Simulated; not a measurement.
# Y2Ge2O7, a composed functional: a self-consistent calculation at fixed positions

Program: an electronic-structure code (development build), plane waves with its own PAW datasets. The cell is a known structure type with other elements put in, at an estimated volume, with no exact symmetry. It was generated, and needn't be a real material.

## Input

Lengths are in Å, energies in eV and positions fractional. Keys for the starting density, mixing and convergence are left out.

```yaml
crystal:
  lattice:
    - [3.64032806, 4.64833767, 0.12817441]
    - [3.55020823, -4.57924846, -0.02394518]
    - [0.93372697, -0.0687628, -4.4217138]
  atoms:
    - { symbol: "Y", position: [0.291143, 0.697925, 0.968554] }
    - { symbol: "Y", position: [0.702187, 0.296506, 0.012945] }
    - { symbol: Ge, position: [0.225462, 0.232766, 0.599363] }
    - { symbol: Ge, position: [0.789383, 0.782135, 0.421386] }
    - { symbol: O, position: [0.999929, 0.98546, 0.517176] }
    - { symbol: O, position: [0.361822, 0.390846, 0.296615] }
    - { symbol: O, position: [0.621621, 0.626031, 0.718652] }
    - { symbol: O, position: [0.371856, 0.094453, 0.770178] }
    - { symbol: O, position: [0.919246, 0.621865, 0.198591] }
    - { symbol: O, position: [0.610705, 0.896477, 0.215279] }
    - { symbol: O, position: [0.075925, 0.38723, 0.78962] }
kpoints:
  mp_grid: { grid: [3, 3, 4], shift: [0.0, 0.0, 0.5] }
magnetization:
  spin_polarized: false
scf:
  occupations: { method: fermi_dirac }
  lower_state_search: "off"
hamiltonian:
  pseudopotentials: { kind: paw }
  xc: { exchange: { rpbe: 0.36, b88: 0.64 }, correlation: pbe }
basis:
  ecutwfc: 420
```

## Result

- Free energy: -20315.6061 eV per cell, -1846.8733 eV per atom (its zero depends on the PAW datasets)
- Energy extrapolated to zero smearing: -20315.6061 eV per cell
- Valence electrons: 92
- k-points at the start of the run: 18
- Spin: not polarised

Electrons near each atom are the smooth valence density's integral over a sphere (radii in Å: Y 1.40, Ge 1.40, O 0.95). The spheres may overlap, only waves up to 11 Å⁻¹ are summed, and the values aren't ionic charges.

| Atom | Electrons |
|---|---|
| Y 1 | 8.92 |
| Y 2 | 8.83 |
| Ge 3 | 17.00 |
| Ge 4 | 16.50 |
| O 5 | 5.95 |
| O 6 | 5.98 |
| O 7 | 5.94 |
| O 8 | 6.06 |
| O 9 | 5.84 |
| O 10 | 5.87 |
| O 11 | 5.89 |

Long-wave Fourier components of the smooth valence density, as its integral over the cell times exp(-iG·r), in electrons:

| h k l | d, Å | Re | Im |
|---|---|---|---|
| 1 0 0 | 5.674 | -0.25 | -1.04 |
| 0 1 0 | 5.535 | -3.31 | 1.27 |
| 1 -1 0 | 4.611 | 20.8 | 0.41 |
| 0 0 1 | 4.433 | -7.48 | 2.94 |
| 0 1 1 | 3.792 | 4.40 | -0.17 |
| 1 0 1 | 3.746 | 7.63 | 0.51 |
| 1 1 0 | 3.528 | -21.5 | 2.04 |
| 1 0 -1 | 3.286 | -24.4 | 0.24 |
| 1 -1 -1 | 3.251 | -34.4 | -0.91 |
| 0 1 -1 | 3.202 | -23.7 | -0.54 |
| 1 -1 1 | 3.143 | -33.6 | 1.21 |
| 1 1 1 | 3.063 | 32.7 | -2.36 |
| 2 -1 0 | 2.845 | 7.64 | -1.54 |
| 2 0 0 | 2.837 | -15.8 | 1.41 |

This state isn't known to be the ground state.
